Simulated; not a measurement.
# Mg3Sb2, PBE: a self-consistent calculation at fixed positions

Program: an electronic-structure code (development build), plane waves with its own PAW datasets. The cell is a known structure type with other elements put in, at an estimated volume, with no exact symmetry. It was generated, and needn't be a real material.

## Input

Lengths are in Å, energies in eV and positions fractional. Keys for the starting density, mixing and convergence are left out.

```yaml
crystal:
  lattice:
    - [4.50428456, -0.02961211, 0.04058457]
    - [-2.27778667, 4.04811738, -0.00758592]
    - [0.06416331, 0.0231967, 7.07847483]
  atoms:
    - { symbol: Mg, position: [0.314598, 0.680086, 0.610889] }
    - { symbol: Mg, position: [0.619813, 0.363707, 0.367072] }
    - { symbol: Sb, position: [0.290307, 0.665311, 0.237385] }
    - { symbol: Sb, position: [0.715508, 0.42468, 0.786137] }
    - { symbol: Mg, position: [0.917298, 0.972255, 0.980785] }
kpoints:
  mp_grid: { grid: [5, 5, 3], shift: [0.0, 0.5, 0.0] }
magnetization:
  spin_polarized: false
scf:
  occupations: { method: fermi_dirac }
  lower_state_search: "off"
hamiltonian:
  pseudopotentials: { kind: paw }
  xc: pbe
basis:
  ecutwfc: 420
```

## Result

- Free energy: -18741.6025 eV per cell, -3748.3205 eV per atom (its zero depends on the PAW datasets)
- Energy extrapolated to zero smearing: -18741.5989 eV per cell
- Valence electrons: 60
- k-points at the start of the run: 38
- Spin: not polarised

Electrons near each atom are the smooth valence density's integral over a sphere (radii in Å: Mg 1.40, Sb 1.40). The spheres may overlap, only waves up to 11 Å⁻¹ are summed, and the values aren't ionic charges.

| Atom | Electrons |
|---|---|
| Mg 1 | 9.03 |
| Mg 2 | 8.97 |
| Sb 3 | 13.32 |
| Sb 4 | 13.31 |
| Mg 5 | 8.79 |

Long-wave Fourier components of the smooth valence density, as its integral over the cell times exp(-iG·r), in electrons:

| h k l | d, Å | Re | Im |
|---|---|---|---|
| 0 0 1 | 7.077 | -0.01 | -0.12 |
| 0 1 0 | 4.033 | -16.3 | 7.10 |
| 1 -1 0 | 3.954 | -8.62 | -2.16 |
| 1 0 0 | 3.910 | -7.09 | 2.16 |
| 0 0 2 | 3.539 | -11.2 | 4.81 |
| 0 1 1 | 3.514 | 15.1 | -1.62 |
| 0 1 -1 | 3.494 | 6.35 | 0.71 |
| 1 -1 1 | 3.471 | 16.9 | 4.06 |
| 1 0 1 | 3.451 | 0.30 | 10.4 |
| 1 -1 -1 | 3.433 | 2.86 | -0.82 |
| 1 0 -1 | 3.396 | 22.7 | 3.57 |
| 0 1 2 | 2.669 | 30.0 | -3.22 |
| 1 -1 2 | 2.654 | 27.9 | 10.7 |
| 0 1 -2 | 2.651 | 3.32 | 1.66 |

This state isn't known to be the ground state.
